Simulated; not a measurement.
# La3Al, a composed functional: a self-consistent calculation at fixed positions

Program: an electronic-structure code (development build), plane waves with its own PAW datasets. The cell is a known structure type with other elements put in, at an estimated volume. It was generated, and needn't be a real material.

## Input

Lengths are in Å, energies in eV and positions fractional. Keys for the starting density, mixing and convergence are left out.

```yaml
crystal:
  lattice:
    - [4.98514, 0.0, 0.0]
    - [0.0, 4.98514, 0.0]
    - [0.0, 0.0, 4.98514]
  atoms:
    - { symbol: La, position: [0.0, 0.5, 0.5] }
    - { symbol: La, position: [0.5, 0.0, 0.5] }
    - { symbol: La, position: [0.5, 0.5, 0.0] }
    - { symbol: Al, position: [0.0, 0.0, 0.0] }
kpoints:
  mp_grid: { grid: [4, 4, 4], shift: [0.5, 0.5, 0.5] }
magnetization:
  spin_polarized: false
scf:
  occupations: { method: fermi_dirac }
  lower_state_search: "off"
hamiltonian:
  pseudopotentials: { kind: paw }
  xc: { exchange: { b88: 0.25, rpw86: 0.75 }, correlation: pbe }
basis:
  ecutwfc: 420
```

## Result

- Free energy: -19443.3615 eV per cell, -4860.8404 eV per atom (its zero depends on the PAW datasets)
- Energy extrapolated to zero smearing: -19443.2755 eV per cell
- Valence electrons: 36
- k-points at the start of the run: 4
- Spin: not polarised

Electrons near each atom are the smooth valence density's integral over a sphere (radii in Å: La 1.40, Al 1.40). The spheres may overlap, only waves up to 11 Å⁻¹ are summed, and the values aren't ionic charges.

| Atom | Electrons |
|---|---|
| La 1 | 8.32 |
| La 2 | 8.32 |
| La 3 | 8.32 |
| Al 4 | 1.88 |

Long-wave Fourier components of the smooth valence density, as its integral over the cell times exp(-iG·r), in electrons:

| h k l | d, Å | Re | Im |
|---|---|---|---|
| 0 0 1 | 4.985 | -5.57 | 0.00 |
| 0 1 0 | 4.985 | -5.57 | 0.00 |
| 1 0 0 | 4.985 | -5.57 | 0.00 |
| 0 1 1 | 3.525 | -4.13 | 0.00 |
| 0 1 -1 | 3.525 | -4.13 | 0.00 |
| 1 0 1 | 3.525 | -4.13 | 0.00 |
| 1 0 -1 | 3.525 | -4.13 | 0.00 |
| 1 1 0 | 3.525 | -4.13 | 0.00 |
| 1 -1 0 | 3.525 | -4.13 | 0.00 |
| 1 1 1 | 2.878 | 11.4 | 0.00 |
| 1 1 -1 | 2.878 | 11.4 | 0.00 |
| 1 -1 1 | 2.878 | 11.4 | 0.00 |
| 1 -1 -1 | 2.878 | 11.4 | 0.00 |
| 0 0 2 | 2.493 | 8.28 | 0.00 |

This state isn't known to be the ground state.
